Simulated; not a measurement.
# PtC2Cl2, r2SCAN: a self-consistent calculation at fixed positions

Program: an electronic-structure code (development build), plane waves with its own PAW datasets. The cell is a known structure type with other elements put in, at an estimated volume. It was generated, and needn't be a real material.

## Input

Lengths are in Å, energies in eV and positions fractional. Keys for the starting density, mixing and convergence are left out.

```yaml
crystal:
  lattice:
    - [3.930331, 3.98356, 0.0]
    - [3.930331, -3.98356, 0.0]
    - [0.0, 0.0, -3.80565]
  atoms:
    - { symbol: Pt, position: [0.0, 0.0, 0.0] }
    - { symbol: C, position: [0.25, 0.75, 0.0] }
    - { symbol: C, position: [0.75, 0.25, 0.0] }
    - { symbol: Cl, position: [0.226, 0.226, 0.5] }
    - { symbol: Cl, position: [0.774, 0.774, 0.5] }
kpoints:
  mp_grid: { grid: [3, 3, 5], shift: [0.5, 0.5, 0.5] }
magnetization:
  spin_polarized: false
scf:
  occupations: { method: cold, width: 0.1598 }
  lower_state_search: "off"
hamiltonian:
  pseudopotentials: { kind: paw }
  xc: r2scan
basis:
  ecutwfc: 500
```

## Result

- Free energy: -15196.1049 eV per cell, -3039.2210 eV per atom (its zero depends on the PAW datasets)
- Energy extrapolated to zero smearing: -15196.1008 eV per cell
- Valence electrons: 40
- k-points at the start of the run: 12
- Spin: not polarised

Electrons near each atom are the smooth valence density's integral over a sphere (radii in Å: Pt 1.40, C 1.06, Cl 1.28). The spheres may overlap, only waves up to 11 Å⁻¹ are summed, and the values aren't ionic charges.

| Atom | Electrons |
|---|---|
| Pt 1 | 17.07 |
| C 2 | 3.14 |
| C 3 | 3.14 |
| Cl 4 | 6.09 |
| Cl 5 | 6.09 |

Long-wave Fourier components of the smooth valence density, as its integral over the cell times exp(-iG·r), in electrons:

| h k l | d, Å | Re | Im |
|---|---|---|---|
| 0 1 0 | 5.596 | 16.8 | 0.00 |
| 1 0 0 | 5.596 | 16.8 | 0.00 |
| 1 -1 0 | 3.984 | 17.2 | 0.00 |
| 1 1 0 | 3.930 | 9.73 | 0.00 |
| 0 0 1 | 3.806 | 9.09 | 0.00 |
| 0 1 1 | 3.147 | 10.0 | 0.00 |
| 0 1 -1 | 3.147 | 10.0 | 0.00 |
| 1 0 1 | 3.147 | 10.0 | 0.00 |
| 1 0 -1 | 3.147 | 10.0 | 0.00 |
| 0 2 0 | 2.798 | 0.45 | 0.00 |
| 2 0 0 | 2.798 | 0.45 | 0.00 |
| 1 -1 1 | 2.752 | 0.23 | 0.00 |
| 1 -1 -1 | 2.752 | 0.23 | 0.00 |
| 1 1 1 | 2.734 | 19.5 | 0.00 |

This state isn't known to be the ground state.
